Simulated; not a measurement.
# NH3, r2SCAN: a self-consistent calculation at fixed positions

Program: an electronic-structure code (development build), plane waves with its own PAW datasets. The system is an isolated atom, molecule or cluster in a periodic box.

## Input

Lengths are in Å, energies in eV and positions fractional. Keys for the starting density, mixing and convergence are left out.

```yaml
crystal:
  lattice:
    - [8.849134, 0.0, 0.0]
    - [0.0, 8.597962, 0.0]
    - [0.0, 0.0, 8.586817]
  atoms:
    - { symbol: "N", position: [0.464893051, 0.475368454, 0.562212257] }
    - { symbol: H, position: [0.584327949, 0.480078785, 0.566084618] }
    - { symbol: H, position: [0.415672051, 0.572184926, 0.571629655] }
    - { symbol: H, position: [0.476502488, 0.427815074, 0.428370345] }
kpoints:
  mp_grid: { grid: [1, 1, 1], shift: [0.0, 0.0, 0.0] }
magnetization:
  spin_polarized: false
scf:
  occupations: { method: fixed }
  lower_state_search: "off"
hamiltonian:
  pseudopotentials: { kind: paw }
  xc: r2scan
basis:
  ecutwfc: 500
```

## Result

- Free energy: -432.6104 eV per cell, -108.1526 eV per atom (its zero depends on the PAW datasets)
- Valence electrons: 8
- k-points at the start of the run: 1
- Spin: not polarised

Electrons near each atom are the smooth valence density's integral over a sphere (radii in Å: N 1.02, H 0.66). The spheres may overlap, only waves up to 11 Å⁻¹ are summed, and the values aren't ionic charges.

| Atom | Electrons |
|---|---|
| N 1 | 5.30 |
| H 2 | 0.89 |
| H 3 | 1.11 |
| H 4 | 0.68 |

Long-wave Fourier components of the smooth valence density, as its integral over the cell times exp(-iG·r), in electrons:

| h k l | d, Å | Re | Im |
|---|---|---|---|
| 1 0 0 | 8.849 | -7.25 | -1.28 |
| 0 1 0 | 8.598 | -7.32 | -0.96 |
| 0 0 1 | 8.587 | -6.93 | 2.31 |
| 1 1 0 | 6.167 | 6.56 | 2.04 |
| 1 -1 0 | 6.167 | 6.72 | 0.24 |
| 1 0 1 | 6.162 | 6.68 | -0.97 |
| 1 0 -1 | 6.162 | 5.90 | 3.18 |
| 0 1 1 | 6.076 | 6.49 | -1.33 |
| 0 1 -1 | 6.076 | 6.21 | 2.96 |
| 1 1 1 | 5.009 | -6.19 | 0.18 |
| 1 1 -1 | 5.009 | -5.23 | -3.69 |
| 1 -1 1 | 5.009 | -6.06 | 1.70 |
| 1 -1 -1 | 5.009 | -5.61 | -2.14 |
| 2 0 0 | 4.425 | 5.39 | 2.12 |

This state isn't known to be the ground state.
